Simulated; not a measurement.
# NZnCu2, LC-ωPBE: a self-consistent calculation at fixed positions

Program: an electronic-structure code (development build), plane waves with its own PAW datasets. The cell is a known structure type with other elements put in, then strained and with its atoms displaced. It was generated, and needn't be a real material.

## Input

Lengths are in Å, energies in eV and positions fractional. Keys for the starting density, mixing and convergence are left out.

```yaml
crystal:
  lattice:
    - [-0.014149, 2.866931, 2.885509]
    - [2.894573, -0.002163, 2.873523]
    - [2.908443, 2.868816, -0.016034]
  atoms:
    - { symbol: "N", position: [0.014248, 0.976095, 0.99554] }
    - { symbol: Zn, position: [0.518209, 0.50278, 0.502358] }
    - { symbol: Cu, position: [0.226729, 0.254226, 0.256182] }
    - { symbol: Cu, position: [0.771663, 0.7469, 0.730254] }
kpoints:
  mp_grid: { grid: [3, 4, 3], shift: [0, 0, 0] }
magnetization:
  spin_polarized: false
scf:
  occupations: { method: cold, width: 0.0102 }
hamiltonian:
  pseudopotentials: { kind: paw }
  xc: lc_wpbe
basis:
  ecutwfc: 420
```

## Result

The hybrid ran on the mesh above. Its free energy and density were then corrected to a 5×5×5 mesh, by adding the change that a PBE run showed between the two meshes.

- Free energy: -16951.2679 eV per cell, -4237.8170 eV per atom (its zero depends on the PAW datasets)
- Valence electrons: 55
- k-points at the start of the run: 19
- Spin: not polarised

Electrons near each atom are the smooth valence density's integral over a sphere (radii in Å: N 1.02, Zn 1.40, Cu 1.40). The spheres may overlap, only waves up to 11 Å⁻¹ are summed, and the values aren't ionic charges.

| Atom | Electrons |
|---|---|
| N 1 | 4.43 |
| Zn 2 | 11.28 |
| Cu 3 | 18.41 |
| Cu 4 | 18.40 |

Long-wave Fourier components of the smooth valence density, as its integral over the cell times exp(-iG·r), in electrons:

| h k l | d, Å | Re | Im |
|---|---|---|---|
| 0 0 1 | 3.347 | -7.69 | 0.13 |
| 1 0 0 | 3.344 | -0.84 | 0.72 |
| 0 1 0 | 3.326 | -5.91 | 0.70 |
| 1 1 1 | 3.323 | -6.23 | 1.57 |
| 0 1 1 | 2.909 | -17.1 | -0.81 |
| 1 1 0 | 2.887 | -17.0 | -0.94 |
| 1 0 1 | 2.869 | -17.1 | -2.63 |
| 1 0 -1 | 2.059 | 31.3 | -1.74 |
| 1 -1 0 | 2.043 | 31.3 | -0.89 |
| 1 1 2 | 2.042 | 31.5 | 1.19 |
| 1 2 1 | 2.039 | 31.5 | 0.34 |
| 0 1 -1 | 2.037 | 31.6 | -0.85 |
| 2 1 1 | 2.034 | 31.0 | -0.55 |
| 0 1 2 | 1.755 | -0.51 | 0.88 |

This state isn't known to be the ground state.
